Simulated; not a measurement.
# CsF6Cu, r2SCAN with spin-orbit coupling: a self-consistent calculation at fixed positions

Program: an electronic-structure code (development build), plane waves with its own PAW datasets. The cell is a known structure type with other elements put in, at an estimated volume. It was generated, and needn't be a real material.

## Input

Lengths are in Å, energies in eV and positions fractional. Keys for the starting density, mixing and convergence are left out.

```yaml
crystal:
  lattice:
    - [3.866514, 2.232334, 2.674678]
    - [-3.866514, 2.232334, 2.674678]
    - [0.0, -4.464668, 2.674678]
  atoms:
    - { symbol: Cs, position: [0.0, 0.0, 0.0] }
    - { symbol: F, position: [0.208, 0.5809, 0.3068] }
    - { symbol: F, position: [0.3068, 0.208, 0.5809] }
    - { symbol: F, position: [0.5809, 0.3068, 0.208] }
    - { symbol: F, position: [0.792, 0.4191, 0.6932] }
    - { symbol: F, position: [0.6932, 0.792, 0.4191] }
    - { symbol: F, position: [0.4191, 0.6932, 0.792] }
    - { symbol: Cu, position: [0.5, 0.5, 0.5], spin: 1, spin_axis: [0.0, -0.85784, 0.51391] }
kpoints:
  mp_grid: { grid: [4, 4, 4], shift: [0.5, 0.5, 0.5] }
magnetization:
  noncollinear: true
  spin_orbit: true
scf:
  occupations: { method: fermi_dirac }
hamiltonian:
  pseudopotentials: { kind: paw_fr }
  xc: r2scan
basis:
  ecutwfc: 500
```

## Result

- Free energy: -17156.3016 eV per cell, -2144.5377 eV per atom (its zero depends on the PAW datasets)
- Energy extrapolated to zero smearing: -17156.2861 eV per cell
- Valence electrons: 70
- k-points at the start of the run: 32
- Spin: spinor wavefunctions, with every site's spin moment under 0.01 μB

Electrons near each atom are the smooth valence density's integral over a sphere (radii in Å: Cs 1.40, F 0.96, Cu 1.40). The spheres may overlap, only waves up to 11 Å⁻¹ are summed, and the values aren't ionic charges.

| Atom | Electrons |
|---|---|
| Cs 1 | 6.65 |
| F 2 | 6.59 |
| F 3 | 6.59 |
| F 4 | 6.59 |
| F 5 | 6.59 |
| F 6 | 6.59 |
| F 7 | 6.59 |
| Cu 8 | 19.97 |

Long-wave Fourier components of the smooth valence density, as its integral over the cell times exp(-iG·r), in electrons:

| h k l | d, Å | Re | Im |
|---|---|---|---|
| 0 0 1 | 5.141 | -23.2 | 0.00 |
| 0 1 0 | 5.141 | -23.2 | 0.00 |
| 1 0 0 | 5.141 | -23.2 | 0.00 |
| 0 1 -1 | 3.866 | 19.5 | 0.00 |
| 1 0 -1 | 3.866 | 19.5 | 0.00 |
| 1 -1 0 | 3.866 | 19.5 | 0.00 |
| 1 1 0 | 3.442 | 18.7 | 0.00 |
| 0 1 1 | 3.442 | 18.7 | 0.00 |
| 1 0 1 | 3.442 | 18.7 | 0.00 |
| 1 1 -1 | 3.090 | -16.5 | 0.00 |
| 1 -1 1 | 3.090 | -16.5 | 0.00 |
| 1 -1 -1 | 3.090 | -16.5 | 0.00 |
| 1 1 1 | 2.675 | 13.9 | 0.00 |
| 0 0 2 | 2.571 | 4.31 | 0.00 |

This state isn't known to be the ground state.
